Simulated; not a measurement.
# Cl6Cd2Cs2, r2SCAN: a self-consistent calculation at fixed positions

Program: an electronic-structure code (development build), plane waves with its own PAW datasets. The cell is a known structure type with other elements put in, at an estimated volume. It was generated, and needn't be a real material.

## Input

Lengths are in Å, energies in eV and positions fractional. Keys for the starting density, mixing and convergence are left out.

```yaml
crystal:
  lattice:
    - [7.347249, 0.0, 0.0]
    - [-3.673624, 6.362907, 0.0]
    - [0.0, 0.0, 6.042737]
  atoms:
    - { symbol: Cl, position: [0.1611, 0.8389, 0.25] }
    - { symbol: Cl, position: [0.3222, 0.1611, 0.75] }
    - { symbol: Cl, position: [0.1611, 0.3222, 0.25] }
    - { symbol: Cl, position: [0.8389, 0.1611, 0.75] }
    - { symbol: Cl, position: [0.6778, 0.8389, 0.25] }
    - { symbol: Cl, position: [0.8389, 0.6778, 0.75] }
    - { symbol: Cd, position: [0.0, 0.0, 0.0] }
    - { symbol: Cd, position: [0.0, 0.0, 0.5] }
    - { symbol: Cs, position: [0.3333, 0.6667, 0.75] }
    - { symbol: Cs, position: [0.6666, 0.3333, 0.25] }
kpoints:
  mp_grid: { grid: [3, 3, 3], shift: [0.0, 0.0, 0.0] }
magnetization:
  spin_polarized: false
scf:
  occupations: { method: fermi_dirac, width: 0.0593 }
  lower_state_search: "off"
hamiltonian:
  pseudopotentials: { kind: paw }
  xc: r2scan
basis:
  ecutwfc: 500
```

## Result

- Free energy: -34426.8067 eV per cell, -3442.6807 eV per atom (its zero depends on the PAW datasets)
- Energy extrapolated to zero smearing: -34426.8067 eV per cell
- Valence electrons: 100
- k-points at the start of the run: 8
- Spin: not polarised

Electrons near each atom are the smooth valence density's integral over a sphere (radii in Å: Cl 1.28, Cd 1.40, Cs 1.40). The spheres may overlap, only waves up to 11 Å⁻¹ are summed, and the values aren't ionic charges.

| Atom | Electrons |
|---|---|
| Cl 1 | 6.28 |
| Cl 2 | 6.28 |
| Cl 3 | 6.28 |
| Cl 4 | 6.28 |
| Cl 5 | 6.28 |
| Cl 6 | 6.28 |
| Cd 7 | 18.78 |
| Cd 8 | 18.78 |
| Cs 9 | 6.68 |
| Cs 10 | 6.68 |

Long-wave Fourier components of the smooth valence density, as its integral over the cell times exp(-iG·r), in electrons:

| h k l | d, Å | Re | Im |
|---|---|---|---|
| 0 1 0 | 6.363 | 36.7 | 0.00 |
| 1 0 0 | 6.363 | 36.7 | 0.00 |
| 1 -1 0 | 6.363 | 36.7 | 0.00 |
| 0 1 1 | 4.382 | -0.69 | 0.00 |
| 0 1 -1 | 4.382 | 0.69 | 0.00 |
| 1 0 1 | 4.382 | 0.69 | 0.00 |
| 1 0 -1 | 4.382 | -0.69 | 0.00 |
| 1 -1 1 | 4.382 | -0.69 | 0.00 |
| 1 -1 -1 | 4.382 | 0.69 | 0.00 |
| 1 1 0 | 3.674 | 29.5 | 0.00 |
| 1 -2 0 | 3.674 | 29.5 | 0.00 |
| 2 -1 0 | 3.674 | 29.5 | 0.01 |
| 0 2 0 | 3.182 | 13.1 | 0.00 |
| 2 0 0 | 3.182 | 13.1 | 0.00 |

This state isn't known to be the ground state.
